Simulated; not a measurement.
# O8Ca4Co4Cl4, PBE: a self-consistent calculation at fixed positions

Program: an electronic-structure code (development build), plane waves with its own PAW datasets. The cell is a known structure type with other elements put in, at an estimated volume. It was generated, and needn't be a real material.

## Input

Lengths are in Å, energies in eV and positions fractional. Keys for the starting density, mixing and convergence are left out.

```yaml
crystal:
  lattice:
    - [2.03838663, 3.82833118, -8.47095264]
    - [4.99993221, -1.91416609, 0.0]
    - [-2.03838663, 3.82833118, 8.47095264]
  atoms:
    - { symbol: O, position: [0.3138, 0.363, 0.3677] }
    - { symbol: O, position: [0.8138, 0.363, 0.8677] }
    - { symbol: O, position: [0.1862, 0.637, 0.1323] }
    - { symbol: O, position: [0.6862, 0.637, 0.6323] }
    - { symbol: Ca, position: [0.1572, 0.2158, 0.4507] }
    - { symbol: Ca, position: [0.6572, 0.2158, 0.9507] }
    - { symbol: Ca, position: [0.3428, 0.7842, 0.0493] }
    - { symbol: Ca, position: [0.8428, 0.7842, 0.5493] }
    - { symbol: Co, position: [0.06855, 0.2744, 0.06865] }
    - { symbol: Co, position: [0.56855, 0.2744, 0.56865] }
    - { symbol: Co, position: [0.43145, 0.7256, 0.43135] }
    - { symbol: Co, position: [0.93145, 0.7256, 0.93135] }
    - { symbol: Cl, position: [0.47995, 0.6708, 0.85545] }
    - { symbol: Cl, position: [0.97995, 0.6708, 0.35545] }
    - { symbol: Cl, position: [0.02005, 0.3292, 0.64455] }
    - { symbol: Cl, position: [0.52005, 0.3292, 0.14455] }
    - { symbol: O, position: [0.431, 0.0506, 0.5943] }
    - { symbol: O, position: [0.931, 0.0506, 0.0943] }
    - { symbol: O, position: [0.069, 0.9494, 0.9057] }
    - { symbol: O, position: [0.569, 0.9494, 0.4057] }
kpoints:
  mp_grid: { grid: [3, 4, 3], shift: [0.0, 0.5, 0.0] }
magnetization:
  spin_polarized: true
scf:
  occupations: { method: fermi_dirac, width: 0.0615 }
hamiltonian:
  pseudopotentials: { kind: paw }
  xc: pbe
basis:
  ecutwfc: 420
```

## Result

- Free energy: -36645.0231 eV per cell, -1832.2512 eV per atom (its zero depends on the PAW datasets)
- Energy extrapolated to zero smearing: -36644.9420 eV per cell
- Valence electrons: 184
- k-points at the start of the run: 18 (the crystal's symmetry wasn't imposed)
- Spin: collinear
- Total spin moment of the cell: about 0.0 μB

Electrons near each atom are the smooth valence density's integral over a sphere (radii in Å: O 0.95, Ca 1.40, Co 1.39, Cl 1.28). The spheres may overlap, only waves up to 11 Å⁻¹ are summed, and the values aren't ionic charges. The spin moments are the program's own, from other spheres that don't overlap.

| Atom | Electrons | Spin moment, μB |
|---|---|---|
| O 1 | 5.64 | -0.08 |
| O 2 | 5.64 | 0.08 |
| O 3 | 5.64 | 0.08 |
| O 4 | 5.64 | -0.08 |
| Ca 5 | 8.53 | 0.00 |
| Ca 6 | 8.53 | 0.00 |
| Ca 7 | 8.53 | 0.00 |
| Ca 8 | 8.53 | 0.00 |
| Co 9 | 16.98 | 2.30 |
| Co 10 | 16.98 | -2.30 |
| Co 11 | 16.98 | -2.30 |
| Co 12 | 16.98 | 2.30 |
| Cl 13 | 6.25 | 0.00 |
| Cl 14 | 6.25 | 0.00 |
| Cl 15 | 6.25 | 0.00 |
| Cl 16 | 6.25 | 0.00 |
| O 17 | 5.67 | -0.30 |
| O 18 | 5.67 | 0.30 |
| O 19 | 5.67 | 0.30 |
| O 20 | 5.67 | -0.30 |

Long-wave Fourier components of the smooth valence density, as its integral over the cell times exp(-iG·r), in electrons:

| h k l | d, Å | Re | Im |
|---|---|---|---|
| 1 0 -1 | 8.471 | 70.6 | 0.00 |
| 0 1 0 | 4.861 | -6.39 | 0.00 |
| 1 1 -1 | 4.720 | 20.2 | 0.00 |
| 2 0 -2 | 4.236 | 39.0 | 0.00 |
| 1 -1 -1 | 3.846 | -30.1 | 0.00 |
| 2 1 -2 | 3.643 | -14.1 | 0.00 |
| 1 -1 1 | 3.562 | 17.3 | 0.00 |
| 1 0 1 | 3.562 | 17.3 | 0.00 |
| 0 1 -2 | 3.389 | 39.5 | 0.00 |
| 2 0 0 | 3.389 | 39.5 | 0.00 |
| 2 -1 0 | 3.187 | 54.1 | 0.00 |
| 0 0 2 | 3.187 | 54.1 | 0.00 |
| 2 -1 -2 | 2.877 | -42.1 | 0.00 |
| 1 1 -3 | 2.849 | 20.4 | 0.00 |

This state isn't known to be the ground state.
